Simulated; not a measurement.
# Pd4F4, PBE: a self-consistent calculation at fixed positions

Program: an electronic-structure code (development build), plane waves with its own PAW datasets. The cell is a known structure type with other elements put in, then strained and with its atoms displaced. It was generated, and needn't be a real material.

## Input

Lengths are in Å, energies in eV and positions fractional. Keys for the starting density, mixing and convergence are left out.

```yaml
crystal:
  lattice:
    - [3.213543, 0.05541, -0.027351]
    - [0.05541, 3.271893, 0.019639]
    - [-0.086328, 0.061986, 10.10784]
  atoms:
    - { symbol: Pd, position: [0.992309, 0.995117, 0.997769] }
    - { symbol: Pd, position: [0.508339, 0.004521, 0.500984] }
    - { symbol: Pd, position: [0.489111, 0.474873, 0.997413] }
    - { symbol: Pd, position: [0.028472, 0.500672, 0.499657] }
    - { symbol: F, position: [0.241945, 0.228316, 0.155802] }
    - { symbol: F, position: [0.238202, 0.257791, 0.650157] }
    - { symbol: F, position: [0.73708, 0.762967, 0.351491] }
    - { symbol: F, position: [0.754351, 0.746207, 0.848625] }
kpoints:
  mp_grid: { grid: [6, 6, 2], shift: [0.0, 0.0, 0.0] }
magnetization:
  spin_polarized: false
scf:
  occupations: { method: fermi_dirac }
  lower_state_search: "off"
hamiltonian:
  pseudopotentials: { kind: paw }
  xc: pbe
basis:
  ecutwfc: 420
```

## Result

- Free energy: -31112.5227 eV per cell, -3889.0653 eV per atom (its zero depends on the PAW datasets)
- Energy extrapolated to zero smearing: -31112.4960 eV per cell
- Valence electrons: 100
- k-points at the start of the run: 40
- Spin: not polarised

Electrons near each atom are the smooth valence density's integral over a sphere (radii in Å: Pd 1.40, F 0.96). The spheres may overlap, only waves up to 11 Å⁻¹ are summed, and the values aren't ionic charges.

| Atom | Electrons |
|---|---|
| Pd 1 | 18.41 |
| Pd 2 | 18.48 |
| Pd 3 | 18.27 |
| Pd 4 | 18.59 |
| F 5 | 6.71 |
| F 6 | 6.80 |
| F 7 | 6.77 |
| F 8 | 6.75 |

Long-wave Fourier components of the smooth valence density, as its integral over the cell times exp(-iG·r), in electrons:

| h k l | d, Å | Re | Im |
|---|---|---|---|
| 0 0 1 | 10.106 | -0.29 | 0.51 |
| 0 0 2 | 5.053 | 52.2 | 0.95 |
| 0 0 3 | 3.369 | -0.30 | 1.60 |
| 0 1 0 | 3.270 | 0.95 | -1.83 |
| 1 0 0 | 3.212 | 0.23 | -1.78 |
| 0 1 1 | 3.123 | 0.25 | -2.34 |
| 0 1 -1 | 3.100 | 0.50 | 0.12 |
| 1 0 -1 | 3.076 | 0.65 | 0.85 |
| 1 0 1 | 3.046 | 0.25 | 1.78 |
| 0 1 2 | 2.761 | -19.3 | -1.62 |
| 1 0 -2 | 2.732 | 18.7 | -0.46 |
| 0 1 -2 | 2.730 | 18.8 | -0.94 |
| 1 0 2 | 2.689 | -19.1 | -1.93 |
| 0 0 4 | 2.526 | 25.0 | 1.64 |

This state isn't known to be the ground state.
